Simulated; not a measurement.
# Li, r2SCAN: a self-consistent calculation at fixed positions

Program: an electronic-structure code (development build), plane waves with its own PAW datasets. The system is an isolated atom, molecule or cluster in a periodic box.

## Input

Lengths are in Å, energies in eV and positions fractional. Keys for the starting density, mixing and convergence are left out.

```yaml
crystal:
  lattice:
    - [9.29459, 0.0, 0.0]
    - [0.0, 11.660448, 0.0]
    - [0.0, 0.0, 11.413661]
  atoms:
    - { symbol: Li, position: [0.479779, 0.067307, 0.027865] }
kpoints:
  mp_grid: { grid: [1, 1, 1], shift: [0.0, 0.0, 0.0] }
magnetization:
  spin_polarized: false
scf:
  occupations: { method: gaussian, width: 0.1917 }
  lower_state_search: "off"
hamiltonian:
  pseudopotentials: { kind: paw }
  xc: r2scan
basis:
  ecutwfc: 500
```

## Result

- Free energy: -203.3005 eV per cell, -203.3005 eV per atom (its zero depends on the PAW datasets)
- Energy extrapolated to zero smearing: -203.2464 eV per cell
- Valence electrons: 3
- k-points at the start of the run: 1
- Spin: not polarised

Electrons near each atom are the smooth valence density's integral over a sphere (radii in Å: Li 1.40). The spheres may overlap, only waves up to 11 Å⁻¹ are summed, and the values aren't ionic charges.

| Atom | Electrons |
|---|---|
| Li 1 | 2.18 |

Long-wave Fourier components of the smooth valence density, as its integral over the cell times exp(-iG·r), in electrons:

| h k l | d, Å | Re | Im |
|---|---|---|---|
| 0 1 0 | 11.660 | 2.51 | -1.13 |
| 0 0 1 | 11.414 | 2.70 | -0.48 |
| 1 0 0 | 9.295 | -2.60 | -0.33 |
| 0 1 1 | 8.156 | 2.11 | -1.44 |
| 0 1 -1 | 8.156 | 2.48 | -0.63 |
| 1 1 0 | 7.268 | -2.35 | 0.72 |
| 1 -1 0 | 7.268 | -2.10 | -1.29 |
| 1 0 1 | 7.207 | -2.45 | 0.12 |
| 1 0 -1 | 7.207 | -2.34 | -0.73 |
| 1 1 1 | 6.131 | -2.08 | 1.06 |
| 1 1 -1 | 6.131 | -2.31 | 0.28 |
| 1 -1 1 | 6.131 | -2.17 | -0.85 |
| 1 -1 -1 | 6.131 | -1.74 | -1.54 |
| 0 2 0 | 5.830 | 1.53 | -1.72 |

This state isn't known to be the ground state.
